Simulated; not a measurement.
# K2Nb2S8Cu4, r2SCAN: a self-consistent calculation at fixed positions

Program: an electronic-structure code (development build), plane waves with its own PAW datasets. The cell is a known structure type with other elements put in, at an estimated volume. It was generated, and needn't be a real material.

## Input

Lengths are in Å, energies in eV and positions fractional. Keys for the starting density, mixing and convergence are left out.

```yaml
crystal:
  lattice:
    - [-7.355614, 0.0, 0.0]
    - [0.0, 0.0, 5.409839]
    - [0.0, 9.038095, 2.70492]
  atoms:
    - { symbol: K, position: [0.75, 0.4585, 0.362] }
    - { symbol: K, position: [0.25, 0.8205, 0.638] }
    - { symbol: Nb, position: [0.75, 0.9982, 0.77926] }
    - { symbol: Nb, position: [0.25, 0.77746, 0.22074] }
    - { symbol: S, position: [0.75, 0.64814, 0.99196] }
    - { symbol: S, position: [0.25, 0.6401, 0.00804] }
    - { symbol: Cu, position: [0.75, 0.47267, 0.78263] }
    - { symbol: Cu, position: [0.25, 0.2553, 0.21737] }
    - { symbol: S, position: [0.00575, 0.24472, 0.782] }
    - { symbol: S, position: [0.99425, 0.02672, 0.218] }
    - { symbol: S, position: [0.49425, 0.24472, 0.782] }
    - { symbol: S, position: [0.50575, 0.02672, 0.218] }
    - { symbol: Cu, position: [0.0, 0.91155, 0.0] }
    - { symbol: Cu, position: [0.5, 0.91155, 0.0] }
    - { symbol: S, position: [0.75, 0.85879, 0.57522] }
    - { symbol: S, position: [0.25, 0.43401, 0.42478] }
kpoints:
  mp_grid: { grid: [3, 4, 2], shift: [0.0, 0.5, 0.5] }
magnetization:
  spin_polarized: false
scf:
  occupations: { method: fermi_dirac }
  lower_state_search: "off"
hamiltonian:
  pseudopotentials: { kind: paw }
  xc: r2scan
basis:
  ecutwfc: 500
```

## Result

- Free energy: -45999.2943 eV per cell, -2874.9559 eV per atom (its zero depends on the PAW datasets)
- Energy extrapolated to zero smearing: -45999.2943 eV per cell
- Valence electrons: 168
- k-points at the start of the run: 8
- Spin: not polarised

Electrons near each atom are the smooth valence density's integral over a sphere (radii in Å: K 1.40, Nb 1.40, S 1.32, Cu 1.40). The spheres may overlap, only waves up to 11 Å⁻¹ are summed, and the values aren't ionic charges.

| Atom | Electrons |
|---|---|
| K 1 | 7.81 |
| K 2 | 7.81 |
| Nb 3 | 11.77 |
| Nb 4 | 11.77 |
| S 5 | 5.49 |
| S 6 | 5.49 |
| Cu 7 | 18.87 |
| Cu 8 | 18.87 |
| S 9 | 5.49 |
| S 10 | 5.49 |
| S 11 | 5.49 |
| S 12 | 5.49 |
| Cu 13 | 18.86 |
| Cu 14 | 18.86 |
| S 15 | 5.42 |
| S 16 | 5.42 |

Long-wave Fourier components of the smooth valence density, as its integral over the cell times exp(-iG·r), in electrons:

| h k l | d, Å | Re | Im |
|---|---|---|---|
| 0 0 1 | 9.038 | 43.4 | 0.00 |
| 1 0 1 | 5.705 | -47.9 | 0.00 |
| 1 0 -1 | 5.705 | 47.9 | 0.00 |
| 0 1 1 | 5.183 | 22.2 | 10.8 |
| 0 1 0 | 5.183 | 22.2 | 10.8 |
| 0 0 2 | 4.519 | -19.0 | 0.00 |
| 1 1 0 | 4.237 | -2.52 | -10.3 |
| 1 1 1 | 4.237 | 2.52 | 10.3 |
| 1 -1 0 | 4.237 | 2.52 | -10.3 |
| 1 -1 -1 | 4.237 | -2.52 | 10.3 |
| 0 1 2 | 4.025 | 32.0 | 20.9 |
| 0 1 -1 | 4.025 | 32.0 | 20.9 |
| 1 0 2 | 3.850 | -25.3 | 0.00 |
| 1 0 -2 | 3.850 | 25.3 | 0.00 |

This state isn't known to be the ground state.
